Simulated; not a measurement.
# CsMg2Si2, a composed functional: a self-consistent calculation at fixed positions

Program: an electronic-structure code (development build), plane waves with its own PAW datasets. The cell is a known structure type with other elements put in, at an estimated volume. It was generated, and needn't be a real material.

## Input

Lengths are in Å, energies in eV and positions fractional. Keys for the starting density, mixing and convergence are left out.

```yaml
crystal:
  lattice:
    - [0.0, 4.787431, 0.0]
    - [4.787431, 0.0, 0.0]
    - [2.393715, 2.393715, -5.708882]
  atoms:
    - { symbol: Cs, position: [0.0, 0.0, 0.0] }
    - { symbol: Mg, position: [0.75, 0.25, 0.5] }
    - { symbol: Mg, position: [0.25, 0.75, 0.5] }
    - { symbol: Si, position: [0.388, 0.388, 0.224] }
    - { symbol: Si, position: [0.612, 0.612, 0.776] }
kpoints:
  mp_grid: { grid: [4, 4, 3], shift: [0.5, 0.5, 0.5] }
magnetization:
  spin_polarized: false
scf:
  occupations: { method: fermi_dirac, width: 0.0464 }
  lower_state_search: "off"
hamiltonian:
  pseudopotentials: { kind: paw }
  xc: { exchange: r2scan, correlation: pbe }
basis:
  ecutwfc: 500
```

## Result

- Free energy: -10816.4992 eV per cell, -2163.2998 eV per atom (its zero depends on the PAW datasets)
- Energy extrapolated to zero smearing: -10816.4898 eV per cell
- Valence electrons: 37
- k-points at the start of the run: 16
- Spin: not polarised

Electrons near each atom are the smooth valence density's integral over a sphere (radii in Å: Cs 1.40, Mg 1.40, Si 1.40). The spheres may overlap, only waves up to 11 Å⁻¹ are summed, and the values aren't ionic charges.

| Atom | Electrons |
|---|---|
| Cs 1 | 6.76 |
| Mg 2 | 8.83 |
| Mg 3 | 8.83 |
| Si 4 | 3.12 |
| Si 5 | 3.12 |

Long-wave Fourier components of the smooth valence density, as its integral over the cell times exp(-iG·r), in electrons:

| h k l | d, Å | Re | Im |
|---|---|---|---|
| 0 0 1 | 5.709 | -10.2 | 0.00 |
| 1 0 0 | 4.415 | 1.69 | 0.00 |
| 0 1 0 | 4.415 | 1.69 | 0.00 |
| 0 1 1 | 4.415 | 1.69 | 0.00 |
| 1 0 1 | 4.415 | 1.69 | 0.00 |
| 1 -1 0 | 3.385 | -8.31 | 0.00 |
| 1 1 1 | 3.385 | -8.31 | 0.00 |
| 0 1 2 | 2.979 | 4.21 | 0.00 |
| 0 1 -1 | 2.979 | 4.20 | 0.00 |
| 1 0 2 | 2.979 | 4.21 | 0.00 |
| 1 0 -1 | 2.979 | 4.20 | 0.00 |
| 1 -1 -1 | 2.912 | 17.0 | 0.00 |
| 1 1 0 | 2.912 | 17.0 | 0.00 |
| 1 -1 1 | 2.912 | 17.0 | 0.00 |

This state isn't known to be the ground state.
